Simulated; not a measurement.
# LiCs2F6N, a composed functional: a self-consistent calculation at fixed positions

Program: an electronic-structure code (development build), plane waves with its own PAW datasets. The cell is a known structure type with other elements put in, at an estimated volume. It was generated, and needn't be a real material.

## Input

Lengths are in Å, energies in eV and positions fractional. Keys for the starting density, mixing and convergence are left out.

```yaml
crystal:
  lattice:
    - [3.072538, 5.321789, 0.0]
    - [-3.072538, 5.321789, 0.0]
    - [0.0, 0.0, 5.001417]
  atoms:
    - { symbol: Li, position: [0.0, 0.0, 0.5] }
    - { symbol: Cs, position: [0.3333, 0.3333, 0.2699] }
    - { symbol: Cs, position: [0.6666, 0.6667, 0.7301] }
    - { symbol: F, position: [0.1388, 0.1392, 0.7618] }
    - { symbol: F, position: [0.722, 0.1388, 0.7618] }
    - { symbol: F, position: [0.1392, 0.722, 0.7618] }
    - { symbol: F, position: [0.278, 0.8608, 0.2382] }
    - { symbol: F, position: [0.8608, 0.8612, 0.2382] }
    - { symbol: F, position: [0.8612, 0.278, 0.2382] }
    - { symbol: "N", position: [0.0, 0.0, 0.0] }
kpoints:
  mp_grid: { grid: [2, 2, 3], shift: [0, 0, 0] }
magnetization:
  spin_polarized: false
scf:
  occupations: { method: methfessel_paxton, width: 0.205 }
hamiltonian:
  pseudopotentials: { kind: paw }
  xc:
    exchange: pbe
    correlation: pbe
    exx: { coeff: 0.454, omega: 0.25 }
basis:
  ecutwfc: 420
```

## Result

The hybrid ran on the mesh above. Its free energy and density were then corrected to a 4×4×4 mesh, by adding the change that a PBE run showed between the two meshes.

- Free energy: -16791.8575 eV per cell, -1679.1857 eV per atom (its zero depends on the PAW datasets)
- Valence electrons: 68
- k-points at the start of the run: 6
- Spin: not polarised

Electrons near each atom are the smooth valence density's integral over a sphere (radii in Å: Li 1.40, Cs 1.40, F 0.96, N 1.02). The spheres may overlap, only waves up to 11 Å⁻¹ are summed, and the values aren't ionic charges.

| Atom | Electrons |
|---|---|
| Li 1 | 3.84 |
| Cs 2 | 6.70 |
| Cs 3 | 6.70 |
| F 4 | 6.66 |
| F 5 | 6.66 |
| F 6 | 6.66 |
| F 7 | 6.66 |
| F 8 | 6.66 |
| F 9 | 6.66 |
| N 10 | 3.87 |

Long-wave Fourier components of the smooth valence density, as its integral over the cell times exp(-iG·r), in electrons:

| h k l | d, Å | Re | Im |
|---|---|---|---|
| 0 1 0 | 5.322 | 14.9 | 0.00 |
| 1 0 0 | 5.322 | 14.9 | 0.00 |
| 1 1 0 | 5.322 | 14.9 | 0.00 |
| 0 0 1 | 5.001 | 3.04 | 0.00 |
| 0 1 1 | 3.644 | 2.08 | 0.00 |
| 0 1 -1 | 3.644 | 3.32 | 0.00 |
| 1 0 1 | 3.644 | 2.08 | 0.00 |
| 1 0 -1 | 3.644 | 3.32 | 0.00 |
| 1 1 1 | 3.644 | 3.32 | 0.00 |
| 1 1 -1 | 3.644 | 2.08 | 0.00 |
| 1 2 0 | 3.072 | 2.80 | 0.05 |
| 1 -1 0 | 3.072 | 2.80 | 0.05 |
| 2 1 0 | 3.072 | 2.80 | -0.05 |
| 0 2 0 | 2.661 | -11.2 | 0.00 |

This state isn't known to be the ground state.
